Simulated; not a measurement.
# Au2Ag2Te8, r2SCAN: a self-consistent calculation at fixed positions

Program: an electronic-structure code (development build), plane waves with its own PAW datasets. The cell is disordered. It was generated, and needn't be a real material.

## Input

Lengths are in Å, energies in eV and positions fractional. Keys for the starting density, mixing and convergence are left out.

```yaml
crystal:
  lattice:
    - [7.07726, 0.185001, 0.179856]
    - [0.214748, 7.337259, -1.513878]
    - [0.30727, 1.188377, 6.348335]
  atoms:
    - { symbol: Au, position: [0.390068, 0.097024, 0.215938] }
    - { symbol: Au, position: [0.602186, 0.405658, 0.017792] }
    - { symbol: Ag, position: [0.35943, 0.671266, 0.332841] }
    - { symbol: Ag, position: [0.915433, 0.7559, 0.420282] }
    - { symbol: Te, position: [0.13006, 0.334669, 0.965621] }
    - { symbol: Te, position: [0.176644, 0.016886, 0.633825] }
    - { symbol: Te, position: [0.326844, 0.683357, 0.851594] }
    - { symbol: Te, position: [0.436593, 0.334274, 0.599689] }
    - { symbol: Te, position: [0.840623, 0.131095, 0.239154] }
    - { symbol: Te, position: [0.892749, 0.693639, 0.941974] }
    - { symbol: Te, position: [0.863959, 0.383534, 0.615378] }
    - { symbol: Te, position: [0.608985, 0.984363, 0.801159] }
kpoints:
  mp_grid: { grid: [3, 3, 3], shift: [0.0, 0.5, 0.0] }
magnetization:
  spin_polarized: false
scf:
  occupations: { method: cold, width: 0.0286 }
  lower_state_search: "off"
hamiltonian:
  pseudopotentials: { kind: paw }
  xc: r2scan
basis:
  ecutwfc: 500
```

## Result

- Free energy: -97488.4495 eV per cell, -8124.0375 eV per atom (its zero depends on the PAW datasets)
- Energy extrapolated to zero smearing: -97488.4496 eV per cell
- Valence electrons: 204
- k-points at the start of the run: 14
- Spin: not polarised

Electrons near each atom are the smooth valence density's integral over a sphere (radii in Å: Au 1.40, Ag 1.40, Te 1.40). The spheres may overlap, only waves up to 11 Å⁻¹ are summed, and the values aren't ionic charges.

| Atom | Electrons |
|---|---|
| Au 1 | 17.67 |
| Au 2 | 17.72 |
| Ag 3 | 17.82 |
| Ag 4 | 17.85 |
| Te 5 | 14.01 |
| Te 6 | 13.99 |
| Te 7 | 13.98 |
| Te 8 | 13.98 |
| Te 9 | 13.96 |
| Te 10 | 13.99 |
| Te 11 | 13.98 |
| Te 12 | 13.95 |

Long-wave Fourier components of the smooth valence density, as its integral over the cell times exp(-iG·r), in electrons:

| h k l | d, Å | Re | Im |
|---|---|---|---|
| 0 1 0 | 7.484 | -5.53 | -5.11 |
| 1 0 0 | 7.052 | -9.70 | -5.91 |
| 0 0 1 | 6.445 | 6.11 | 4.50 |
| 1 1 0 | 5.267 | 5.89 | 9.39 |
| 1 -1 0 | 5.008 | -4.66 | -17.3 |
| 1 0 1 | 4.954 | -10.5 | 8.41 |
| 0 1 -1 | 4.935 | -13.6 | 0.59 |
| 0 1 1 | 4.834 | -10.4 | -17.5 |
| 1 0 -1 | 4.582 | -11.4 | 2.67 |
| 1 1 1 | 4.169 | -2.97 | -9.88 |
| 1 -1 1 | 4.095 | -3.08 | 8.32 |
| 1 1 -1 | 3.994 | -16.1 | 10.3 |
| 1 -1 -1 | 3.828 | -4.49 | 11.7 |
| 0 2 0 | 3.742 | -16.9 | -7.48 |

This state isn't known to be the ground state.
